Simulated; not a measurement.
# CsF3V, a composed functional: a self-consistent calculation at fixed positions

Program: an electronic-structure code (development build), plane waves with its own PAW datasets. The cell is a known structure type with other elements put in, then strained and with its atoms displaced. It was generated, and needn't be a real material.

## Input

Lengths are in Å, energies in eV and positions fractional. Keys for the starting density, mixing and convergence are left out.

```yaml
crystal:
  lattice:
    - [4.195766, -0.02428, 0.023069]
    - [-0.02428, 4.215644, -0.004714]
    - [0.023069, -0.004714, 4.22882]
  atoms:
    - { symbol: Cs, position: [0.999375, 0.989992, 0.997556] }
    - { symbol: F, position: [0.495484, 0.492119, 0.00663] }
    - { symbol: F, position: [0.99236, 0.507734, 0.508057] }
    - { symbol: F, position: [0.495622, 0.994559, 0.493236] }
    - { symbol: V, position: [0.500671, 0.505243, 0.491965] }
kpoints:
  mp_grid: { grid: [4, 4, 4], shift: [0.0, 0.0, 0.0] }
magnetization:
  spin_polarized: false
scf:
  occupations: { method: methfessel_paxton, width: 0.0145 }
  lower_state_search: "off"
hamiltonian:
  pseudopotentials: { kind: paw }
  xc:
    exchange: { pbe: { weight: 1.0, kappa: 1.023, mu: 0.1788 } }
    correlation: { pbe: { weight: 1.0, beta: 0.0504 } }
basis:
  ecutwfc: 420
```

## Result

- Free energy: -10967.5323 eV per cell, -2193.5065 eV per atom (its zero depends on the PAW datasets)
- Energy extrapolated to zero smearing: -10967.5322 eV per cell
- Valence electrons: 43
- k-points at the start of the run: 36
- Spin: not polarised

Electrons near each atom are the smooth valence density's integral over a sphere (radii in Å: Cs 1.40, F 0.96, V 1.40). The spheres may overlap, only waves up to 11 Å⁻¹ are summed, and the values aren't ionic charges.

| Atom | Electrons |
|---|---|
| Cs 1 | 6.76 |
| F 2 | 6.71 |
| F 3 | 6.72 |
| F 4 | 6.71 |
| V 5 | 12.20 |

Long-wave Fourier components of the smooth valence density, as its integral over the cell times exp(-iG·r), in electrons:

| h k l | d, Å | Re | Im |
|---|---|---|---|
| 0 0 1 | 4.229 | -11.2 | -0.64 |
| 0 1 0 | 4.215 | -11.2 | 0.86 |
| 1 0 0 | 4.195 | -11.2 | 0.02 |
| 1 0 1 | 2.995 | 5.82 | 0.92 |
| 1 -1 0 | 2.991 | 5.85 | -0.54 |
| 0 1 -1 | 2.989 | 5.81 | -1.01 |
| 0 1 1 | 2.982 | 5.78 | -0.63 |
| 1 0 -1 | 2.962 | 5.76 | -1.50 |
| 1 1 0 | 2.957 | 5.71 | -0.03 |
| 1 -1 1 | 2.453 | 9.05 | -0.56 |
| 1 -1 -1 | 2.431 | 8.88 | 0.60 |
| 1 1 1 | 2.430 | 8.90 | 0.47 |
| 1 1 -1 | 2.416 | 8.86 | 1.62 |
| 0 0 2 | 2.114 | 19.6 | 0.22 |

This state isn't known to be the ground state.
